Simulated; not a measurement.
# Rb, PBE: a self-consistent calculation at fixed positions

Program: an electronic-structure code (development build), plane waves with its own PAW datasets. The system is an isolated atom, molecule or cluster in a periodic box.

## Input

Lengths are in Å, energies in eV and positions fractional. Keys for the starting density, mixing and convergence are left out.

```yaml
crystal:
  lattice:
    - [9.6285, 0.0, 0.0]
    - [0.0, 7.036439, 0.0]
    - [0.0, 0.0, 8.678792]
  atoms:
    - { symbol: Rb, position: [0.074732, 0.053008, 0.811644] }
kpoints:
  mp_grid: { grid: [1, 1, 1], shift: [0.0, 0.0, 0.0] }
magnetization:
  spin_polarized: false
scf:
  occupations: { method: fermi_dirac }
  lower_state_search: "off"
hamiltonian:
  pseudopotentials: { kind: paw }
  xc: pbe
basis:
  ecutwfc: 420
```

## Result

- Free energy: -3266.9677 eV per cell, -3266.9677 eV per atom (its zero depends on the PAW datasets)
- Energy extrapolated to zero smearing: -3266.8984 eV per cell
- Valence electrons: 9
- k-points at the start of the run: 1
- Spin: not polarised

Electrons near each atom are the smooth valence density's integral over a sphere (radii in Å: Rb 1.40). The spheres may overlap, only waves up to 11 Å⁻¹ are summed, and the values aren't ionic charges.

| Atom | Electrons |
|---|---|
| Rb 1 | 7.41 |

Long-wave Fourier components of the smooth valence density, as its integral over the cell times exp(-iG·r), in electrons:

| h k l | d, Å | Re | Im |
|---|---|---|---|
| 1 0 0 | 9.629 | 7.15 | -3.63 |
| 0 0 1 | 8.679 | 2.94 | 7.21 |
| 0 1 0 | 7.036 | 6.84 | -2.37 |
| 1 0 1 | 6.447 | 5.41 | 4.68 |
| 1 0 -1 | 6.447 | -0.59 | -7.13 |
| 1 1 0 | 5.681 | 4.68 | -4.84 |
| 1 -1 0 | 5.681 | 6.67 | -0.92 |
| 0 1 1 | 5.466 | 4.36 | 4.97 |
| 0 1 -1 | 5.466 | 0.36 | -6.60 |
| 2 0 0 | 4.814 | 3.72 | -5.09 |
| 1 1 1 | 4.753 | 5.74 | 2.30 |
| 1 1 -1 | 4.753 | -2.50 | -5.66 |
| 1 -1 1 | 4.753 | 3.09 | 5.36 |
| 1 -1 -1 | 4.753 | 1.54 | -5.99 |

This state isn't known to be the ground state.
